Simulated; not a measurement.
# Fe2Hg4H4, PBE +U: a self-consistent calculation at fixed positions

Program: an electronic-structure code (development build), plane waves with its own PAW datasets. The cell is a known structure type with other elements put in, at an estimated volume. It was generated, and needn't be a real material.

## Input

Lengths are in Å, energies in eV and positions fractional. Keys for the starting density, mixing and convergence are left out.

```yaml
crystal:
  lattice:
    - [3.80917721, 0.0, 0.0]
    - [1.90458861, -7.77345113, 0.0]
    - [0.0, 0.0, -4.8092412]
  atoms:
    - { symbol: Fe, position: [0.6863, 0.6274, 0.75], spin: 4.0 }
    - { symbol: Fe, position: [0.3137, 0.3726, 0.25], spin: -4.0 }
    - { symbol: Hg, position: [0.2842, 0.4316, 0.75] }
    - { symbol: Hg, position: [0.7158, 0.5684, 0.25] }
    - { symbol: Hg, position: [0.0724, 0.8552, 0.75] }
    - { symbol: Hg, position: [0.9276, 0.1448, 0.25] }
    - { symbol: H, position: [0.006582, 0.986836, 0.618251] }
    - { symbol: H, position: [0.993418, 0.013164, 0.118251] }
    - { symbol: H, position: [0.993418, 0.013164, 0.381749] }
    - { symbol: H, position: [0.006582, 0.986836, 0.881749] }
kpoints:
  mp_grid: { grid: [5, 3, 4], shift: [0.5, 0.5, 0.5] }
magnetization:
  spin_polarized: true
scf:
  occupations: { method: fermi_dirac }
  lower_state_search: "off"
hamiltonian:
  pseudopotentials: { kind: paw }
  xc: pbe
  hubbard:
    projectors: all-electron-ortho-atomic
    sites: [{ species: Fe, l: d, u_eff: 6.68 }]
basis:
  ecutwfc: 420
```

## Result

- Free energy: -64249.4077 eV per cell, -6424.9408 eV per atom (its zero depends on the PAW datasets)
- Energy extrapolated to zero smearing: -64249.3754 eV per cell
- Valence electrons: 116
- k-points at the start of the run: 16
- Spin: collinear
- Total spin moment of the cell: about 0.0 μB

Electrons near each atom are the smooth valence density's integral over a sphere (radii in Å: Fe 1.40, Hg 1.40, H 0.66). The spheres may overlap, only waves up to 11 Å⁻¹ are summed, and the values aren't ionic charges. The spin moments are the program's own, from other spheres that don't overlap.

| Atom | Electrons | Spin moment, μB |
|---|---|---|
| Fe 1 | 15.90 | 2.80 |
| Fe 2 | 15.90 | -2.80 |
| Hg 3 | 18.93 | 0.01 |
| Hg 4 | 18.93 | -0.01 |
| Hg 5 | 19.65 | 0.00 |
| Hg 6 | 19.65 | 0.00 |
| H 7 | 1.38 | 0.00 |
| H 8 | 1.38 | 0.00 |
| H 9 | 1.38 | 0.00 |
| H 10 | 1.38 | 0.00 |

Long-wave Fourier components of the smooth valence density, as its integral over the cell times exp(-iG·r), in electrons:

| h k l | d, Å | Re | Im |
|---|---|---|---|
| 0 1 0 | 7.774 | -28.3 | 0.00 |
| 0 1 1 | 4.090 | -30.3 | 0.00 |
| 0 1 -1 | 4.090 | 30.3 | 0.00 |
| 0 2 0 | 3.887 | 14.3 | 0.00 |
| 1 0 0 | 3.700 | 12.7 | 0.00 |
| 1 1 0 | 3.700 | 12.7 | 0.00 |
| 1 2 0 | 3.069 | 44.7 | 0.00 |
| 1 -1 0 | 3.069 | 44.7 | 0.00 |
| 0 2 1 | 3.023 | -20.6 | 0.00 |
| 0 2 -1 | 3.023 | 20.6 | 0.00 |
| 1 0 1 | 2.932 | 13.8 | 0.00 |
| 1 0 -1 | 2.932 | -13.8 | 0.00 |
| 1 1 1 | 2.932 | -13.8 | 0.00 |
| 1 1 -1 | 2.932 | 13.8 | 0.00 |

This state isn't known to be the ground state.
